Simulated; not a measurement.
# Tl2Ga2Se3S, r2SCAN with spin-orbit coupling: a self-consistent calculation at fixed positions

Program: an electronic-structure code (development build), plane waves with its own PAW datasets. The cell is a crystal's, with a point defect. It was generated, and needn't be a real material.

## Input

Lengths are in Å, energies in eV and positions fractional. Keys for the starting density, mixing and convergence are left out.

```yaml
crystal:
  lattice:
    - [0.016981, 0.019599, 6.56477]
    - [4.09803, -4.094167, 3.280742]
    - [4.089872, 4.10299, -3.259432]
  atoms:
    - { symbol: Tl, position: [0.356281, 0.953833, 0.055193] }
    - { symbol: Tl, position: [0.706029, 0.016327, 0.997784] }
    - { symbol: Ga, position: [0.750093, 0.466375, 0.470268] }
    - { symbol: Ga, position: [0.254291, 0.514204, 0.48511] }
    - { symbol: Se, position: [0.667121, 0.50523, 0.811346] }
    - { symbol: S, position: [0.158455, 0.175032, 0.507555] }
    - { symbol: Se, position: [0.369179, 0.480189, 0.174643] }
    - { symbol: Se, position: [0.797104, 0.817342, 0.506515] }
kpoints:
  mp_grid: { grid: [4, 3, 3], shift: [0.0, 0.5, 0.0] }
magnetization:
  noncollinear: true
  spin_orbit: true
scf:
  occupations: { method: methfessel_paxton, width: 0.0373 }
hamiltonian:
  pseudopotentials: { kind: paw_fr }
  xc: r2scan
total_charge: -2
basis:
  ecutwfc: 500
```

## Result

- Free energy: -47745.4293 eV per cell, -5968.1787 eV per atom (its zero depends on the PAW datasets)
- Energy extrapolated to zero smearing: -47745.4293 eV per cell
- Valence electrons: 108
- k-points at the start of the run: 19
- Spin: spinor wavefunctions, with every site's spin moment under 0.01 μB

Electrons near each atom are the smooth valence density's integral over a sphere (radii in Å: Tl 1.40, Ga 1.40, Se 1.40, S 1.32). The spheres may overlap, only waves up to 11 Å⁻¹ are summed, and the values aren't ionic charges.

| Atom | Electrons |
|---|---|
| Tl 1 | 11.36 |
| Tl 2 | 11.35 |
| Ga 3 | 12.32 |
| Ga 4 | 12.04 |
| Se 5 | 15.15 |
| S 6 | 5.31 |
| Se 7 | 15.25 |
| Se 8 | 15.13 |

Long-wave Fourier components of the smooth valence density, as its integral over the cell times exp(-iG·r), in electrons:

| h k l | d, Å | Re | Im |
|---|---|---|---|
| 0 0 1 | 5.806 | -9.27 | -5.29 |
| 0 1 0 | 5.794 | -22.1 | 7.95 |
| 1 0 0 | 5.144 | -19.1 | 13.0 |
| 1 1 0 | 5.135 | -0.01 | 4.85 |
| 1 1 -1 | 5.114 | -6.79 | -2.83 |
| 1 0 -1 | 5.109 | 0.55 | -11.4 |
| 0 1 -1 | 4.108 | 21.3 | -5.89 |
| 0 1 1 | 4.094 | 18.1 | -6.34 |
| 2 1 -1 | 3.282 | 3.93 | 5.25 |
| 1 0 1 | 3.217 | -34.9 | -3.26 |
| 1 1 1 | 3.212 | 22.5 | -4.95 |
| 1 -1 0 | 3.207 | 17.7 | 2.23 |
| 1 2 0 | 3.200 | -30.7 | -5.05 |
| 1 2 -1 | 3.199 | 33.5 | 4.29 |

This state isn't known to be the ground state.
